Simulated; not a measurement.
# O8Zn3AgSr4, r2SCAN: a self-consistent calculation at fixed positions

Program: an electronic-structure code (development build), plane waves with its own PAW datasets. The cell is a crystal's, with a point defect. It was generated, and needn't be a real material.

## Input

Lengths are in Å, energies in eV and positions fractional. Keys for the starting density, mixing and convergence are left out.

```yaml
crystal:
  lattice:
    - [3.464177, 0.099373, 0.027009]
    - [0.173235, 5.936968, 0.05098]
    - [0.091668, 0.099254, 11.080306]
  atoms:
    - { symbol: O, position: [0.213181, 0.278879, 0.433696] }
    - { symbol: O, position: [0.737834, 0.248414, 0.991245] }
    - { symbol: O, position: [0.765266, 0.762069, 0.542922] }
    - { symbol: O, position: [0.191315, 0.727154, 0.038891] }
    - { symbol: Zn, position: [0.257567, 0.786286, 0.649774] }
    - { symbol: Zn, position: [0.727431, 0.695324, 0.134019] }
    - { symbol: Ag, position: [0.755398, 0.207479, 0.365186] }
    - { symbol: Zn, position: [0.197592, 0.357763, 0.860117] }
    - { symbol: O, position: [0.265265, 0.044924, 0.73308] }
    - { symbol: O, position: [0.704208, 0.447568, 0.22821] }
    - { symbol: O, position: [0.63304, 0.013125, 0.263648] }
    - { symbol: O, position: [0.311582, 0.528952, 0.755096] }
    - { symbol: Sr, position: [0.196392, 0.195526, 0.147499] }
    - { symbol: Sr, position: [0.817299, 0.302433, 0.614957] }
    - { symbol: Sr, position: [0.796167, 0.802503, 0.867417] }
    - { symbol: Sr, position: [0.232478, 0.628795, 0.368036] }
kpoints:
  mp_grid: { grid: [5, 3, 2], shift: [0.5, 0.0, 0.0] }
magnetization:
  spin_polarized: false
scf:
  occupations: { method: fermi_dirac }
  lower_state_search: "off"
hamiltonian:
  pseudopotentials: { kind: paw }
  xc: r2scan
basis:
  ecutwfc: 500
```

## Result

- Free energy: -36354.7503 eV per cell, -2272.1719 eV per atom (its zero depends on the PAW datasets)
- Energy extrapolated to zero smearing: -36354.7134 eV per cell
- Valence electrons: 143
- k-points at the start of the run: 16
- Spin: not polarised

Electrons near each atom are the smooth valence density's integral over a sphere (radii in Å: O 0.95, Zn 1.40, Ag 1.40, Sr 1.40). The spheres may overlap, only waves up to 11 Å⁻¹ are summed, and the values aren't ionic charges.

| Atom | Electrons |
|---|---|
| O 1 | 5.85 |
| O 2 | 5.55 |
| O 3 | 5.60 |
| O 4 | 5.65 |
| Zn 5 | 12.07 |
| Zn 6 | 11.88 |
| Ag 7 | 19.53 |
| Zn 8 | 12.23 |
| O 9 | 5.71 |
| O 10 | 5.82 |
| O 11 | 5.89 |
| O 12 | 5.92 |
| Sr 13 | 8.30 |
| Sr 14 | 8.12 |
| Sr 15 | 8.11 |
| Sr 16 | 8.23 |

Long-wave Fourier components of the smooth valence density, as its integral over the cell times exp(-iG·r), in electrons:

| h k l | d, Å | Re | Im |
|---|---|---|---|
| 0 0 1 | 11.078 | -4.82 | -7.30 |
| 0 1 0 | 5.929 | -7.28 | -8.74 |
| 0 0 2 | 5.539 | -13.7 | 4.31 |
| 0 1 1 | 5.264 | -17.0 | 5.79 |
| 0 1 -1 | 5.191 | 7.78 | 8.61 |
| 0 1 2 | 4.082 | 24.9 | -0.75 |
| 0 1 -2 | 4.014 | -27.7 | 4.98 |
| 0 0 3 | 3.693 | 6.72 | -7.46 |
| 1 0 0 | 3.459 | 3.86 | 4.15 |
| 1 0 1 | 3.317 | 29.4 | 2.57 |
| 1 0 -1 | 3.288 | -27.4 | -6.79 |
| 0 1 3 | 3.158 | 6.91 | -4.02 |
| 0 1 -3 | 3.111 | 12.4 | -6.13 |
| 1 1 0 | 3.066 | 4.21 | 2.39 |

This state isn't known to be the ground state.
